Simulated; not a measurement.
# Lu4Zn4, a composed functional: a self-consistent calculation at fixed positions

Program: an electronic-structure code (development build), plane waves with its own PAW datasets. The cell is strained, with displaced atoms. It was generated, and needn't be a real material.

## Input

Lengths are in Å, energies in eV and positions fractional. Keys for the starting density, mixing and convergence are left out.

```yaml
crystal:
  lattice:
    - [3.569506, 0.029377, -3.519743]
    - [0.03264, 7.233596, -0.026115]
    - [3.628304, 0.003263, 3.57854]
  atoms:
    - { symbol: Lu, position: [0.082525, 0.024731, 0.928746] }
    - { symbol: Lu, position: [0.992802, 0.507806, 0.017291] }
    - { symbol: Lu, position: [0.447845, 0.98138, 0.505192] }
    - { symbol: Lu, position: [0.542552, 0.496299, 0.487612] }
    - { symbol: Zn, position: [0.057035, 0.242779, 0.425645] }
    - { symbol: Zn, position: [0.952106, 0.74535, 0.506891] }
    - { symbol: Zn, position: [0.62754, 0.257546, 0.997248] }
    - { symbol: Zn, position: [0.525955, 0.718789, 0.03091] }
kpoints:
  mp_grid: { grid: [2, 2, 2], shift: [0, 0, 0] }
magnetization:
  spin_polarized: false
scf:
  occupations: { method: fermi_dirac }
hamiltonian:
  pseudopotentials: { kind: paw }
  xc:
    exchange: hjs_pbesol
    correlation: pbesol
    exx: { coeff: 0.229, omega: 0.162 }
basis:
  ecutwfc: 420
```

## Result

The hybrid ran on the mesh above. Its free energy and density were then corrected to a 4×3×4 mesh, by adding the change that a PBEsol run showed between the two meshes.

- Free energy: -71723.7122 eV per cell, -8965.4640 eV per atom (its zero depends on the PAW datasets)
- Valence electrons: 148
- k-points at the start of the run: 8
- Spin: not polarised

Electrons near each atom are the smooth valence density's integral over a sphere (radii in Å: Lu 1.40, Zn 1.40). The spheres may overlap, only waves up to 11 Å⁻¹ are summed, and the values aren't ionic charges.

| Atom | Electrons |
|---|---|
| Lu 1 | 22.83 |
| Lu 2 | 22.87 |
| Lu 3 | 22.84 |
| Lu 4 | 22.80 |
| Zn 5 | 11.32 |
| Zn 6 | 11.26 |
| Zn 7 | 11.30 |
| Zn 8 | 11.26 |

Long-wave Fourier components of the smooth valence density, as its integral over the cell times exp(-iG·r), in electrons:

| h k l | d, Å | Re | Im |
|---|---|---|---|
| 0 1 0 | 7.233 | -2.93 | -0.47 |
| 0 0 1 | 5.096 | -1.24 | -0.17 |
| 1 0 0 | 5.012 | 1.29 | -2.17 |
| 0 1 1 | 4.168 | -5.94 | 8.05 |
| 0 1 -1 | 4.163 | -2.99 | -18.3 |
| 1 1 0 | 4.142 | -1.54 | -29.4 |
| 1 -1 0 | 4.098 | 1.62 | -17.3 |
| 0 2 0 | 3.617 | 37.4 | -6.48 |
| 1 0 1 | 3.598 | 40.5 | 5.91 |
| 1 0 -1 | 3.549 | 33.6 | -2.04 |
| 1 1 1 | 3.234 | 4.66 | 5.62 |
| 1 -1 1 | 3.210 | -2.75 | 9.43 |
| 1 1 -1 | 3.195 | 7.11 | -8.91 |
| 1 -1 -1 | 3.177 | -18.7 | -0.65 |

This state isn't known to be the ground state.
